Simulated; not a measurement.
# Se2Au2, a composed functional: a self-consistent calculation at fixed positions

Program: an electronic-structure code (development build), plane waves with its own PAW datasets. The cell is a slab in vacuum. It was generated, and needn't be a real material.

## Input

Lengths are in Å, energies in eV and positions fractional. Keys for the starting density, mixing and convergence are left out.

```yaml
crystal:
  lattice:
    - [4.109521, 0.0, 0.0]
    - [0.052083, 5.306093, 0.0]
    - [0.0, 0.0, 19.49319127]
  atoms:
    - { symbol: Se, position: [0.784706, 0.312326, 0.56395031] }
    - { symbol: Se, position: [0.798309, 0.731109, 0.43604969] }
    - { symbol: Au, position: [0.306206, 0.023289, 0.50269045] }
    - { symbol: Au, position: [0.207281, 0.507316, 0.50845894] }
kpoints:
  mp_grid: { grid: [5, 4, 1], shift: [0.5, 0.5, 0.0] }
magnetization:
  spin_polarized: false
scf:
  occupations: { method: fermi_dirac }
  lower_state_search: "off"
hamiltonian:
  pseudopotentials: { kind: paw }
  xc: { exchange: { b88: 0.13, slater: 0.87 }, correlation: pbe }
efield:
  axis: 3
  dipole_correction: true
  amplitude: 0.262
basis:
  ecutwfc: 420
```

## Result

- Free energy: -36375.3720 eV per cell, -9093.8430 eV per atom (its zero depends on the PAW datasets)
- Energy extrapolated to zero smearing: -36375.3160 eV per cell
- Valence electrons: 70
- k-points at the start of the run: 10
- Spin: not polarised

Electrons near each atom are the smooth valence density's integral over a sphere (radii in Å: Se 1.40, Au 1.40). The spheres may overlap, only waves up to 11 Å⁻¹ are summed, and the values aren't ionic charges.

| Atom | Electrons |
|---|---|
| Se 1 | 14.96 |
| Se 2 | 14.78 |
| Au 3 | 17.72 |
| Au 4 | 17.98 |

Long-wave Fourier components of the smooth valence density, as the integral over the cell of the density times exp(-iG·r), in electrons:

| h k l | d, Å | Re | Im |
|---|---|---|---|
| 0 0 1 | 19.493 | -66.6 | 1.27 |
| 0 0 2 | 9.747 | 57.2 | -2.46 |
| 0 0 3 | 6.498 | -44.0 | 3.50 |
| 0 1 0 | 5.306 | -7.03 | -0.64 |
| 0 1 1 | 5.120 | 16.6 | -1.26 |
| 0 1 -1 | 5.120 | -3.86 | 2.68 |
| 0 0 4 | 4.873 | 29.8 | -4.30 |
| 0 1 2 | 4.660 | -22.9 | 2.71 |
| 0 1 -2 | 4.660 | 13.7 | -4.52 |
| 0 1 3 | 4.110 | 24.8 | -3.51 |
| 0 1 -3 | 4.110 | -20.6 | 5.83 |
| 1 0 0 | 4.109 | 5.43 | -2.80 |
| 1 0 1 | 4.021 | -4.01 | 4.34 |
| 1 0 -1 | 4.021 | -5.70 | 4.93 |

This state isn't known to be the ground state.
